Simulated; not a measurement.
# Cu2Ga2Se4, r2SCAN: a self-consistent calculation at fixed positions

Program: an electronic-structure code (development build), plane waves with its own PAW datasets. The cell is a slab in vacuum. It was generated, and needn't be a real material.

## Input

Lengths are in Å, energies in eV and positions fractional. Keys for the starting density, mixing and convergence are left out.

```yaml
crystal:
  lattice:
    - [5.639286, 0.0, 0.0]
    - [0.017722, -5.541389, 0.0]
    - [0.0, 0.0, 18.105513]
  atoms:
    - { symbol: Cu, position: [0.459184, 0.451747, 0.260932] }
    - { symbol: Cu, position: [0.451303, 0.931207, 0.116802] }
    - { symbol: Ga, position: [0.955757, 0.965128, 0.250028] }
    - { symbol: Ga, position: [0.880325, 0.434519, 0.117973] }
    - { symbol: Se, position: [0.683447, 0.713122, 0.183971] }
    - { symbol: Se, position: [0.202815, 0.652909, 0.040345] }
    - { symbol: Se, position: [0.20464, 0.210148, 0.1832] }
    - { symbol: Se, position: [0.68279, 0.192637, 0.034806] }
kpoints:
  mp_grid: { grid: [3, 3, 1], shift: [0.0, 0.5, 0.0] }
magnetization:
  spin_polarized: false
scf:
  occupations: { method: fermi_dirac }
  lower_state_search: "off"
hamiltonian:
  pseudopotentials: { kind: paw }
  xc: r2scan
basis:
  ecutwfc: 500
```

## Result

- Free energy: -42753.9079 eV per cell, -5344.2385 eV per atom (its zero depends on the PAW datasets)
- Energy extrapolated to zero smearing: -42753.8167 eV per cell
- Valence electrons: 128
- k-points at the start of the run: 5
- Spin: not polarised

Electrons near each atom are the smooth valence density's integral over a sphere (radii in Å: Cu 1.40, Ga 1.40, Se 1.40). The spheres may overlap, only waves up to 11 Å⁻¹ are summed, and the values aren't ionic charges.

| Atom | Electrons |
|---|---|
| Cu 1 | 18.24 |
| Cu 2 | 18.79 |
| Ga 3 | 11.95 |
| Ga 4 | 12.26 |
| Se 5 | 15.42 |
| Se 6 | 14.82 |
| Se 7 | 15.19 |
| Se 8 | 14.93 |

Long-wave Fourier components of the smooth valence density, as its integral over the cell times exp(-iG·r), in electrons:

| h k l | d, Å | Re | Im |
|---|---|---|---|
| 0 0 1 | 18.105 | 65.8 | -89.0 |
| 0 0 2 | 9.053 | -20.7 | -64.4 |
| 0 0 3 | 6.035 | -19.2 | -4.27 |
| 1 0 0 | 5.639 | -17.4 | -0.04 |
| 0 1 0 | 5.541 | -2.90 | -1.52 |
| 1 0 1 | 5.384 | -8.09 | 14.3 |
| 1 0 -1 | 5.384 | -6.68 | -11.8 |
| 0 1 1 | 5.299 | 1.52 | 3.21 |
| 0 1 -1 | 5.299 | 2.99 | -1.86 |
| 1 0 2 | 4.787 | 5.59 | 9.20 |
| 1 0 -2 | 4.787 | 3.04 | -6.08 |
| 0 1 2 | 4.726 | 6.70 | -4.82 |
| 0 1 -2 | 4.726 | 0.03 | 6.88 |
| 0 0 4 | 4.526 | 12.9 | -4.92 |

This state isn't known to be the ground state.
